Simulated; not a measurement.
# C8H4N2P, RPBE: a self-consistent calculation at fixed positions

Program: an electronic-structure code (development build), plane waves with its own PAW datasets. The cell is a crystal's, with a point defect. It was generated, and needn't be a real material.

## Input

Lengths are in Å, energies in eV and positions fractional. Keys for the starting density, mixing and convergence are left out.

```yaml
crystal:
  lattice:
    - [4.013563, 0.019153, 0.01344]
    - [-0.898254, 6.756297, -0.015614]
    - [-0.367114, -3.260432, 6.957683]
  atoms:
    - { symbol: C, position: [0.355977, 0.398151, 0.288539] }
    - { symbol: C, position: [0.64483, 0.594889, 0.699743] }
    - { symbol: C, position: [0.218146, 0.294816, 0.078111] }
    - { symbol: C, position: [0.755115, 0.718211, 0.916159] }
    - { symbol: C, position: [0.355636, 0.619076, 0.403644] }
    - { symbol: C, position: [0.647932, 0.369273, 0.575953] }
    - { symbol: H, position: [0.242292, 0.735797, 0.329675] }
    - { symbol: H, position: [0.747786, 0.262852, 0.649867] }
    - { symbol: C, position: [0.460813, 0.735509, 0.615443] }
    - { symbol: C, position: [0.523082, 0.265279, 0.379518] }
    - { symbol: H, position: [0.467017, 0.916907, 0.721369] }
    - { symbol: H, position: [0.517731, 0.110137, 0.288745] }
    - { symbol: "N", position: [0.115358, 0.211518, 0.898867] }
    - { symbol: "N", position: [0.852636, 0.788157, 0.106823] }
    - { symbol: P, position: [0.042408, 0.011334, 0.516296] }
kpoints:
  mp_grid: { grid: [5, 3, 3], shift: [0.5, 0.0, 0.5] }
magnetization:
  spin_polarized: false
scf:
  occupations: { method: fermi_dirac }
  lower_state_search: "off"
hamiltonian:
  pseudopotentials: { kind: paw }
  xc: rpbe
basis:
  ecutwfc: 420
```

## Result

- Free energy: -3601.0533 eV per cell, -240.0702 eV per atom (its zero depends on the PAW datasets)
- Energy extrapolated to zero smearing: -3600.9434 eV per cell
- Valence electrons: 51
- k-points at the start of the run: 23
- Spin: not polarised

Electrons near each atom are the smooth valence density's integral over a sphere (radii in Å: C 1.06, H 0.66, N 1.02, P 1.39). The spheres may overlap, only waves up to 11 Å⁻¹ are summed, and the values aren't ionic charges.

| Atom | Electrons |
|---|---|
| C 1 | 4.46 |
| C 2 | 4.30 |
| C 3 | 4.37 |
| C 4 | 4.10 |
| C 5 | 4.33 |
| C 6 | 4.47 |
| H 7 | 0.70 |
| H 8 | 0.77 |
| C 9 | 4.12 |
| C 10 | 4.50 |
| H 11 | 0.77 |
| H 12 | 1.00 |
| N 13 | 4.97 |
| N 14 | 4.79 |
| P 15 | 3.84 |

Long-wave Fourier components of the smooth valence density, as its integral over the cell times exp(-iG·r), in electrons:

| h k l | d, Å | Re | Im |
|---|---|---|---|
| 0 0 1 | 6.953 | -5.21 | -0.21 |
| 0 1 0 | 6.117 | -5.51 | -0.61 |
| 0 1 -1 | 6.043 | 5.75 | -0.44 |
| 1 0 0 | 3.957 | -5.53 | -0.37 |
| 0 1 1 | 3.851 | 0.18 | 1.04 |
| 0 1 -2 | 3.795 | -2.52 | -0.40 |
| 1 0 -1 | 3.615 | 15.8 | 0.09 |
| 1 -1 0 | 3.597 | 14.9 | 0.48 |
| 0 0 2 | 3.476 | 3.61 | -0.41 |
| 1 -1 1 | 3.411 | 6.49 | 1.48 |
| 0 2 -1 | 3.380 | -11.4 | 0.14 |
| 1 0 1 | 3.287 | 4.72 | 1.25 |
| 1 1 -1 | 3.218 | -27.5 | -0.40 |
| 1 1 0 | 3.102 | 0.06 | -0.83 |

This state isn't known to be the ground state.
